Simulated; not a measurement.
# UMn2Si2, PBE: a self-consistent calculation at fixed positions

Program: an electronic-structure code (development build), plane waves with its own PAW datasets. The cell matches entry 1537720 of the Crystallography Open Database, at 1.030 times its volume per atom.

## Input

Lengths are in Å, energies in eV and positions fractional. Keys for the starting density, mixing and convergence are left out.

```yaml
crystal:
  lattice:
    - [0.0, 3.956463, 0.0]
    - [3.956463, 0.0, 0.0]
    - [1.978232, 1.978232, -5.188755]
  atoms:
    - { symbol: U, position: [0.0, 0.0, 0.0] }
    - { symbol: Mn, position: [0.75, 0.25, 0.5] }
    - { symbol: Mn, position: [0.25, 0.75, 0.5] }
    - { symbol: Si, position: [0.375, 0.375, 0.25] }
    - { symbol: Si, position: [0.625, 0.625, 0.75] }
kpoints:
  mp_grid: { grid: [5, 5, 4], shift: [0.0, 0.0, 0.0] }
magnetization:
  spin_polarized: false
scf:
  occupations: { method: fermi_dirac }
  lower_state_search: "off"
hamiltonian:
  pseudopotentials: { kind: paw }
  xc: pbe
basis:
  ecutwfc: 420
```

## Result

- Free energy: -23161.3155 eV per cell, -4632.2631 eV per atom (its zero depends on the PAW datasets)
- Energy extrapolated to zero smearing: -23161.1210 eV per cell
- Valence electrons: 52
- k-points at the start of the run: 33
- Spin: not polarised

Electrons near each atom are the smooth valence density's integral over a sphere (radii in Å: U 1.40, Mn 1.40, Si 1.40). The spheres may overlap, only waves up to 11 Å⁻¹ are summed, and the values aren't ionic charges.

| Atom | Electrons |
|---|---|
| U 1 | 10.78 |
| Mn 2 | 14.84 |
| Mn 3 | 14.84 |
| Si 4 | 3.79 |
| Si 5 | 3.79 |

Long-wave Fourier components of the smooth valence density, as the integral over the cell of the density times exp(-iG·r), in electrons:

| h k l | d, Å | Re | Im |
|---|---|---|---|
| 0 0 1 | 5.189 | -16.4 | 0.00 |
| 0 1 0 | 3.697 | 4.83 | 0.00 |
| 0 1 1 | 3.697 | 4.83 | 0.00 |
| 1 0 0 | 3.697 | 4.83 | 0.00 |
| 1 0 1 | 3.697 | 4.83 | 0.00 |
| 1 1 1 | 2.798 | -13.5 | 0.00 |
| 1 -1 0 | 2.798 | -13.5 | 0.00 |
| 0 1 2 | 2.604 | 5.07 | 0.00 |
| 0 1 -1 | 2.604 | 5.07 | 0.00 |
| 1 0 2 | 2.604 | 5.07 | 0.00 |
| 1 0 -1 | 2.604 | 5.07 | 0.00 |
| 0 0 2 | 2.594 | 21.4 | 0.00 |
| 1 1 0 | 2.462 | 21.6 | 0.00 |
| 1 -1 1 | 2.462 | 21.6 | 0.00 |

This state isn't known to be the ground state. Spin polarisation was switched off, and a magnetic state may lie much lower.
